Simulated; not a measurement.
# Zn2Te2N4H8, r2SCAN: a self-consistent calculation at fixed positions

Program: an electronic-structure code (development build), plane waves with its own PAW datasets. The cell is a slab in vacuum. It was generated, and needn't be a real material.

## Input

Lengths are in Å, energies in eV and positions fractional. Keys for the starting density, mixing and convergence are left out.

```yaml
crystal:
  lattice:
    - [4.290161, 0.0, 0.0]
    - [1.137659, 7.350405, 0.0]
    - [0.0, 0.0, 15.156993]
  atoms:
    - { symbol: Zn, position: [0.77047, 0.447892, 0.090528] }
    - { symbol: Zn, position: [0.249937, 0.545819, 0.326855] }
    - { symbol: Te, position: [0.789733, 0.374762, 0.265889] }
    - { symbol: Te, position: [0.21497, 0.630668, 0.032839] }
    - { symbol: "N", position: [0.827574, 0.18065, 0.037065] }
    - { symbol: "N", position: [0.173585, 0.811786, 0.269379] }
    - { symbol: H, position: [0.822641, 0.190025, 0.43331] }
    - { symbol: H, position: [0.188296, 0.804422, 0.199883] }
    - { symbol: H, position: [0.058325, 0.119808, 0.049301] }
    - { symbol: H, position: [0.950843, 0.877696, 0.283329] }
    - { symbol: "N", position: [0.609439, 0.067804, 0.066814] }
    - { symbol: "N", position: [0.407466, 0.927087, 0.300797] }
    - { symbol: H, position: [0.611102, 0.079199, 0.131479] }
    - { symbol: H, position: [0.410775, 0.915967, 0.364593] }
    - { symbol: H, position: [0.753825, 0.944137, 0.058365] }
    - { symbol: H, position: [0.255527, 0.055686, 0.289734] }
kpoints:
  mp_grid: { grid: [4, 3, 1], shift: [0.0, 0.0, 0.0] }
magnetization:
  spin_polarized: false
scf:
  occupations: { method: fermi_dirac, width: 0.0297 }
  lower_state_search: "off"
hamiltonian:
  pseudopotentials: { kind: paw }
  xc: r2scan
basis:
  ecutwfc: 500
```

## Result

- Free energy: -22303.8951 eV per cell, -1393.9934 eV per atom (its zero depends on the PAW datasets)
- Energy extrapolated to zero smearing: -22303.8832 eV per cell
- Valence electrons: 84
- k-points at the start of the run: 7
- Spin: not polarised

Electrons near each atom are the smooth valence density's integral over a sphere (radii in Å: Zn 1.40, Te 1.40, N 1.02, H 0.66). The spheres may overlap, only waves up to 11 Å⁻¹ are summed, and the values aren't ionic charges.

| Atom | Electrons |
|---|---|
| Zn 1 | 11.22 |
| Zn 2 | 11.07 |
| Te 3 | 14.09 |
| Te 4 | 14.06 |
| N 5 | 5.18 |
| N 6 | 5.40 |
| H 7 | 0.48 |
| H 8 | 0.88 |
| H 9 | 0.92 |
| H 10 | 0.94 |
| N 11 | 5.50 |
| N 12 | 5.38 |
| H 13 | 1.04 |
| H 14 | 1.07 |
| H 15 | 0.94 |
| H 16 | 0.86 |

Long-wave Fourier components of the smooth valence density, as its integral over the cell times exp(-iG·r), in electrons:

| h k l | d, Å | Re | Im |
|---|---|---|---|
| 0 0 1 | 15.157 | 26.3 | -53.3 |
| 0 0 2 | 7.579 | -3.90 | -5.78 |
| 0 1 0 | 7.350 | -23.8 | -0.12 |
| 0 1 1 | 6.614 | -9.20 | 15.5 |
| 0 1 -1 | 6.614 | -5.44 | -15.5 |
| 0 1 2 | 5.276 | -3.00 | 4.03 |
| 0 1 -2 | 5.276 | 6.53 | 1.26 |
| 0 0 3 | 5.052 | 34.0 | -5.84 |
| 1 0 0 | 4.240 | 4.80 | 0.46 |
| 0 1 3 | 4.164 | -10.4 | 9.90 |
| 0 1 -3 | 4.164 | -9.27 | 4.78 |
| 1 0 1 | 4.083 | 4.65 | 4.96 |
| 1 0 -1 | 4.083 | 2.00 | 9.37 |
| 1 1 0 | 3.943 | 22.0 | -0.36 |

This state isn't known to be the ground state.
